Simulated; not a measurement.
# BaF6Cr, PBEsol with spin-orbit coupling: a self-consistent calculation at fixed positions

Program: an electronic-structure code (development build), plane waves with its own PAW datasets. The cell matches entry 1525278 of the Crystallography Open Database, at 0.979 times its volume per atom.

## Input

Lengths are in Å, energies in eV and positions fractional. Keys for the starting density, mixing and convergence are left out.

```yaml
crystal:
  lattice:
    - [3.63799358, 2.1003952, 2.36211428]
    - [-3.63799358, 2.1003952, 2.36211428]
    - [0.0, -4.2007904, 2.36211428]
  atoms:
    - { symbol: Ba, position: [0.5, 0.5, 0.5] }
    - { symbol: F, position: [0.26, 0.897, 0.26] }
    - { symbol: F, position: [0.26, 0.26, 0.897] }
    - { symbol: F, position: [0.897, 0.26, 0.26] }
    - { symbol: F, position: [0.74, 0.103, 0.74] }
    - { symbol: F, position: [0.103, 0.74, 0.74] }
    - { symbol: F, position: [0.74, 0.74, 0.103] }
    - { symbol: Cr, position: [0.0, 0.0, 0.0], spin: 3, spin_axis: [0.0, -0.87165, 0.49013] }
kpoints:
  mp_grid: { grid: [4, 4, 4], shift: [0.5, 0.5, 0.5] }
magnetization:
  noncollinear: true
  spin_orbit: true
scf:
  occupations: { method: fermi_dirac }
hamiltonian:
  pseudopotentials: { kind: paw_fr }
  xc: pbesol
basis:
  ecutwfc: 420
```

## Result

- Free energy: -14027.0143 eV per cell, -1753.3768 eV per atom (its zero depends on the PAW datasets)
- Energy extrapolated to zero smearing: -14026.9350 eV per cell
- Valence electrons: 66
- k-points at the start of the run: 20
- Spin: spinor wavefunctions
- Total spin moment of the cell: about (0.0, -1.7, 1.0) μB

Electrons near each atom are the smooth valence density's integral over a sphere (radii in Å: Ba 1.40, F 0.96, Cr 1.40). The spheres may overlap, only waves up to 11 Å⁻¹ are summed, and the values aren't ionic charges. The spin moments are the program's own, under a smooth weight round each atom that overlaps its neighbours', so an atom can show some of a neighbour's spin and they needn't add up to the total.

| Atom | Electrons | Spin moment (x, y, z), μB |
|---|---|---|
| Ba 1 | 7.31 | 0.00, 0.00, 0.00 |
| F 2 | 6.71 | 0.00, -0.14, 0.08 |
| F 3 | 6.71 | 0.00, -0.14, 0.08 |
| F 4 | 6.71 | 0.00, -0.14, 0.08 |
| F 5 | 6.71 | 0.00, -0.14, 0.08 |
| F 6 | 6.71 | 0.00, -0.14, 0.08 |
| F 7 | 6.71 | 0.00, -0.14, 0.08 |
| Cr 8 | 15.48 | 0.00, -1.52, 0.85 |

Long-wave Fourier components of the smooth valence density, as its integral over the cell times exp(-iG·r), in electrons:

| h k l | d, Å | Re | Im |
|---|---|---|---|
| 0 1 0 | 4.709 | 13.8 | 0.00 |
| 1 0 0 | 4.709 | 13.8 | 0.00 |
| 0 0 1 | 4.709 | 13.8 | 0.00 |
| 1 -1 0 | 3.638 | 11.1 | 0.00 |
| 0 1 -1 | 3.638 | 11.1 | 0.00 |
| 1 0 -1 | 3.638 | 11.1 | 0.00 |
| 0 1 1 | 3.088 | 14.1 | 0.00 |
| 1 0 1 | 3.088 | 14.1 | 0.00 |
| 1 1 0 | 3.088 | 14.1 | 0.00 |
| 1 -1 1 | 2.879 | 15.1 | 0.00 |
| 1 -1 -1 | 2.879 | 15.1 | 0.00 |
| 1 1 -1 | 2.879 | 15.1 | 0.00 |
| 1 1 1 | 2.362 | -18.6 | 0.00 |
| 0 2 0 | 2.354 | -6.29 | 0.00 |

This state isn't known to be the ground state.
